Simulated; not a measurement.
# F6Ti2K2, revPBE: a self-consistent calculation at fixed positions

Program: an electronic-structure code (development build), plane waves with its own PAW datasets. The cell is a known structure type with other elements put in, at an estimated volume. It was generated, and needn't be a real material.

## Input

Lengths are in Å, energies in eV and positions fractional. Keys for the starting density, mixing and convergence are left out.

```yaml
crystal:
  lattice:
    - [-3.05704142, 3.05704142, 4.05192463]
    - [3.05704142, -3.05704142, 4.05192463]
    - [3.05704142, 3.05704142, -4.05192463]
  atoms:
    - { symbol: F, position: [0.75, 0.25, 0.5] }
    - { symbol: F, position: [0.25, 0.75, 0.5] }
    - { symbol: Ti, position: [0.5, 0.0, 0.5] }
    - { symbol: Ti, position: [0.0, 0.5, 0.5] }
    - { symbol: K, position: [0.25, 0.25, 0.0] }
    - { symbol: K, position: [0.75, 0.75, 0.0] }
    - { symbol: F, position: [0.732, 0.232, 0.964] }
    - { symbol: F, position: [0.232, 0.268, 0.5] }
    - { symbol: F, position: [0.268, 0.768, 0.036] }
    - { symbol: F, position: [0.768, 0.732, 0.5] }
kpoints:
  mp_grid: { grid: [4, 4, 4], shift: [0.0, 0.0, 0.0] }
magnetization:
  spin_polarized: false
scf:
  occupations: { method: fermi_dirac, width: 0.0151 }
  lower_state_search: "off"
hamiltonian:
  pseudopotentials: { kind: paw }
  xc: revpbe
basis:
  ecutwfc: 420
```

## Result

- Free energy: -12955.6055 eV per cell, -1295.5606 eV per atom (its zero depends on the PAW datasets)
- Energy extrapolated to zero smearing: -12955.5947 eV per cell
- Valence electrons: 84
- k-points at the start of the run: 13
- Spin: not polarised

Electrons near each atom are the smooth valence density's integral over a sphere (radii in Å: F 0.96, Ti 1.40, K 1.40). The spheres may overlap, only waves up to 11 Å⁻¹ are summed, and the values aren't ionic charges.

| Atom | Electrons |
|---|---|
| F 1 | 6.76 |
| F 2 | 6.76 |
| Ti 3 | 11.26 |
| Ti 4 | 11.26 |
| K 5 | 7.82 |
| K 6 | 7.82 |
| F 7 | 6.73 |
| F 8 | 6.73 |
| F 9 | 6.73 |
| F 10 | 6.73 |

Long-wave Fourier components of the smooth valence density, as its integral over the cell times exp(-iG·r), in electrons:

| h k l | d, Å | Re | Im |
|---|---|---|---|
| 0 0 1 | 4.323 | -18.2 | 0.00 |
| 1 -1 0 | 4.323 | -18.2 | 0.00 |
| 1 1 -1 | 4.052 | 17.6 | 0.00 |
| 1 -1 1 | 3.057 | 14.6 | 0.00 |
| 1 -1 -1 | 3.057 | 14.6 | 0.00 |
| 0 2 -1 | 2.956 | -13.9 | 0.00 |
| 1 1 0 | 2.956 | -13.9 | 0.00 |
| 1 1 -2 | 2.956 | -13.9 | 0.00 |
| 2 0 -1 | 2.956 | -13.9 | 0.00 |
| 0 1 1 | 2.591 | 4.49 | 0.00 |
| 0 1 -2 | 2.591 | -4.49 | 0.00 |
| 1 0 1 | 2.591 | -4.49 | 0.00 |
| 1 0 -2 | 2.591 | 4.49 | 0.00 |
| 1 -2 0 | 2.591 | -4.49 | 0.00 |

This state isn't known to be the ground state.
